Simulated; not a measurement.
# Eu2F4, PBEsol +U: a self-consistent calculation at fixed positions

Program: an electronic-structure code (development build), plane waves with its own PAW datasets. The cell is a known structure type with other elements put in, at an estimated volume. It was generated, and needn't be a real material.

## Input

Lengths are in Å, energies in eV and positions fractional. Keys for the starting density, mixing and convergence are left out.

```yaml
crystal:
  lattice:
    - [2.95940219, 2.95940219, 0.0]
    - [-2.95940219, 2.95940219, 0.0]
    - [0.0, 0.0, 5.91880437]
  atoms:
    - { symbol: Eu, position: [0.0, 0.0, 0.0], spin: 7.0 }
    - { symbol: Eu, position: [0.5, 0.5, 0.5], spin: -7.0 }
    - { symbol: F, position: [0.5, 0.0, 0.25] }
    - { symbol: F, position: [0.0, 0.5, 0.75] }
    - { symbol: F, position: [0.5, 0.0, 0.75] }
    - { symbol: F, position: [0.0, 0.5, 0.25] }
kpoints:
  mp_grid: { grid: [4, 4, 3], shift: [0.5, 0.5, 0.5] }
magnetization:
  spin_polarized: true
scf:
  occupations: { method: fermi_dirac, width: 0.0892 }
hamiltonian:
  pseudopotentials: { kind: paw }
  xc: pbesol
  hubbard:
    projectors: all-electron-ortho-atomic
    sites: [{ species: Eu, l: f, u_eff: 5.18 }]
basis:
  ecutwfc: 420
```

## Result

- Free energy: -20541.7215 eV per cell, -3423.6203 eV per atom (its zero depends on the PAW datasets)
- Energy extrapolated to zero smearing: -20541.7215 eV per cell
- Valence electrons: 62
- k-points at the start of the run: 6
- Spin: collinear
- Total spin moment of the cell: about 0.0 μB

Electrons near each atom are the smooth valence density's integral over a sphere (radii in Å: Eu 1.40, F 0.96). The spheres may overlap, only waves up to 11 Å⁻¹ are summed, and the values aren't ionic charges. The spin moments are the program's own, from other spheres that don't overlap.

| Atom | Electrons | Spin moment, μB |
|---|---|---|
| Eu 1 | 14.84 | 6.80 |
| Eu 2 | 14.84 | -6.80 |
| F 3 | 6.69 | 0.00 |
| F 4 | 6.69 | 0.00 |
| F 5 | 6.69 | 0.00 |
| F 6 | 6.69 | 0.00 |

Long-wave Fourier components of the smooth valence density, as its integral over the cell times exp(-iG·r), in electrons:

| h k l | d, Å | Re | Im |
|---|---|---|---|
| 0 1 1 | 3.417 | 21.9 | 0.00 |
| 0 1 -1 | 3.417 | 21.9 | 0.00 |
| 1 0 1 | 3.417 | 21.9 | 0.00 |
| 1 0 -1 | 3.417 | 21.9 | 0.00 |
| 1 1 0 | 2.959 | -2.49 | 0.00 |
| 1 -1 0 | 2.959 | -2.49 | 0.00 |
| 0 0 2 | 2.959 | -2.49 | 0.00 |
| 0 2 0 | 2.093 | 29.8 | 0.00 |
| 2 0 0 | 2.093 | 29.8 | 0.00 |
| 1 1 2 | 2.093 | 29.8 | 0.00 |
| 1 1 -2 | 2.093 | 29.8 | 0.00 |
| 1 -1 2 | 2.093 | 29.8 | 0.00 |
| 1 -1 -2 | 2.093 | 29.8 | 0.00 |
| 1 2 1 | 1.785 | 9.95 | 0.00 |

This state isn't known to be the ground state.
